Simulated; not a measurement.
# B6Si, r2SCAN: a self-consistent calculation at fixed positions

Program: an electronic-structure code (development build), plane waves with its own PAW datasets. The cell is a known structure type with other elements put in, at an estimated volume, with no exact symmetry. It was generated, and needn't be a real material.

## Input

Lengths are in Å, energies in eV and positions fractional. Keys for the starting density, mixing and convergence are left out.

```yaml
crystal:
  lattice:
    - [4.17450139, 0.06986302, -0.02575022]
    - [0.06986302, 4.2438715, -0.06326325]
    - [-0.02575022, -0.06326325, 4.1771089]
  atoms:
    - { symbol: B, position: [0.214038, 0.459966, 0.484231] }
    - { symbol: B, position: [0.486708, 0.231993, 0.496261] }
    - { symbol: B, position: [0.784122, 0.497242, 0.500472] }
    - { symbol: B, position: [0.525043, 0.786909, 0.513875] }
    - { symbol: B, position: [0.50166, 0.513061, 0.215798] }
    - { symbol: B, position: [0.501413, 0.495746, 0.772861] }
    - { symbol: Si, position: [0.955878, 0.032197, 0.998386] }
kpoints:
  mp_grid: { grid: [4, 4, 4], shift: [0.5, 0.0, 0.0] }
magnetization:
  spin_polarized: false
scf:
  occupations: { method: cold, width: 0.225 }
  lower_state_search: "off"
hamiltonian:
  pseudopotentials: { kind: paw }
  xc: r2scan
basis:
  ecutwfc: 500
```

## Result

- Free energy: -1572.9955 eV per cell, -224.7136 eV per atom (its zero depends on the PAW datasets)
- Energy extrapolated to zero smearing: -1572.9955 eV per cell
- Valence electrons: 22
- k-points at the start of the run: 32
- Spin: not polarised

Electrons near each atom are the smooth valence density's integral over a sphere (radii in Å: B 1.15, Si 1.40). The spheres may overlap, only waves up to 11 Å⁻¹ are summed, and the values aren't ionic charges.

| Atom | Electrons |
|---|---|
| B 1 | 3.70 |
| B 2 | 3.91 |
| B 3 | 3.76 |
| B 4 | 3.48 |
| B 5 | 3.61 |
| B 6 | 3.74 |
| Si 7 | 2.41 |

Long-wave Fourier components of the smooth valence density, as its integral over the cell times exp(-iG·r), in electrons:

| h k l | d, Å | Re | Im |
|---|---|---|---|
| 0 1 0 | 4.241 | -5.74 | -0.86 |
| 0 0 1 | 4.176 | -5.67 | -0.02 |
| 1 0 0 | 4.173 | -5.56 | 0.67 |
| 1 1 0 | 3.024 | 2.06 | -0.08 |
| 0 1 -1 | 3.021 | 2.78 | 0.19 |
| 1 0 -1 | 2.969 | 2.66 | 0.26 |
| 1 0 1 | 2.934 | 2.28 | -0.04 |
| 0 1 1 | 2.932 | 2.53 | 0.46 |
| 1 -1 0 | 2.926 | 3.04 | 0.38 |
| 1 1 -1 | 2.485 | 1.97 | -0.04 |
| 1 1 1 | 2.416 | 1.94 | 0.06 |
| 1 -1 1 | 2.411 | 0.93 | 0.20 |
| 1 -1 -1 | 2.383 | 0.67 | 0.14 |
| 0 2 0 | 2.120 | 1.41 | 0.42 |

This state isn't known to be the ground state.
